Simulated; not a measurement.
# Ge4Ce2, PBE: a self-consistent calculation at fixed positions

Program: an electronic-structure code (development build), plane waves with its own PAW datasets. The cell is strained, with displaced atoms. It was generated, and needn't be a real material.

## Input

Lengths are in Å, energies in eV and positions fractional. Keys for the starting density, mixing and convergence are left out.

```yaml
crystal:
  lattice:
    - [-0.049161, 4.199748, 0.02733]
    - [4.143241, -0.049161, 0.011348]
    - [2.027926, 2.029261, -6.975183]
  atoms:
    - { symbol: Ge, position: [0.407841, 0.400064, 0.160882] }
    - { symbol: Ge, position: [0.188224, 0.679281, 0.650812] }
    - { symbol: Ge, position: [0.321364, 0.844571, 0.306449] }
    - { symbol: Ge, position: [0.573661, 0.567504, 0.835662] }
    - { symbol: Ce, position: [0.025533, 0.991932, 0.014822] }
    - { symbol: Ce, position: [0.74138, 0.250341, 0.506148] }
kpoints:
  mp_grid: { grid: [5, 5, 3], shift: [0.5, 0.5, 0.0] }
magnetization:
  spin_polarized: false
scf:
  occupations: { method: fermi_dirac }
  lower_state_search: "off"
hamiltonian:
  pseudopotentials: { kind: paw }
  xc: pbe
basis:
  ecutwfc: 420
```

## Result

- Free energy: -30333.4949 eV per cell, -5055.5825 eV per atom (its zero depends on the PAW datasets)
- Energy extrapolated to zero smearing: -30333.3227 eV per cell
- Valence electrons: 80
- k-points at the start of the run: 38
- Spin: not polarised

Electrons near each atom are the smooth valence density's integral over a sphere (radii in Å: Ge 1.40, Ce 1.40). The spheres may overlap, only waves up to 11 Å⁻¹ are summed, and the values aren't ionic charges.

| Atom | Electrons |
|---|---|
| Ge 1 | 13.50 |
| Ge 2 | 13.25 |
| Ge 3 | 13.46 |
| Ge 4 | 13.33 |
| Ce 5 | 9.49 |
| Ce 6 | 9.43 |

Long-wave Fourier components of the smooth valence density, as the integral over the cell of the density times exp(-iG·r), in electrons:

| h k l | d, Å | Re | Im |
|---|---|---|---|
| 0 0 1 | 6.994 | 1.43 | -2.01 |
| 1 0 0 | 4.036 | -13.6 | -15.8 |
| 1 0 1 | 4.007 | -14.6 | 7.58 |
| 0 1 0 | 3.978 | -10.9 | 10.9 |
| 0 1 1 | 3.966 | -11.3 | -14.5 |
| 0 0 2 | 3.497 | -9.53 | -4.91 |
| 1 0 -1 | 3.141 | 5.01 | -3.84 |
| 0 1 -1 | 3.106 | 4.23 | 6.04 |
| 1 0 2 | 3.100 | 2.79 | 6.34 |
| 0 1 2 | 3.088 | 3.53 | -6.95 |
| 1 -1 0 | 2.984 | 0.02 | -2.95 |
| 1 1 1 | 2.914 | -0.17 | 1.73 |
| 1 -1 -1 | 2.750 | 27.5 | -1.54 |
| 1 -1 1 | 2.740 | 23.7 | -0.17 |

This state isn't known to be the ground state. Spin polarisation was switched off, and a magnetic state may lie much lower.
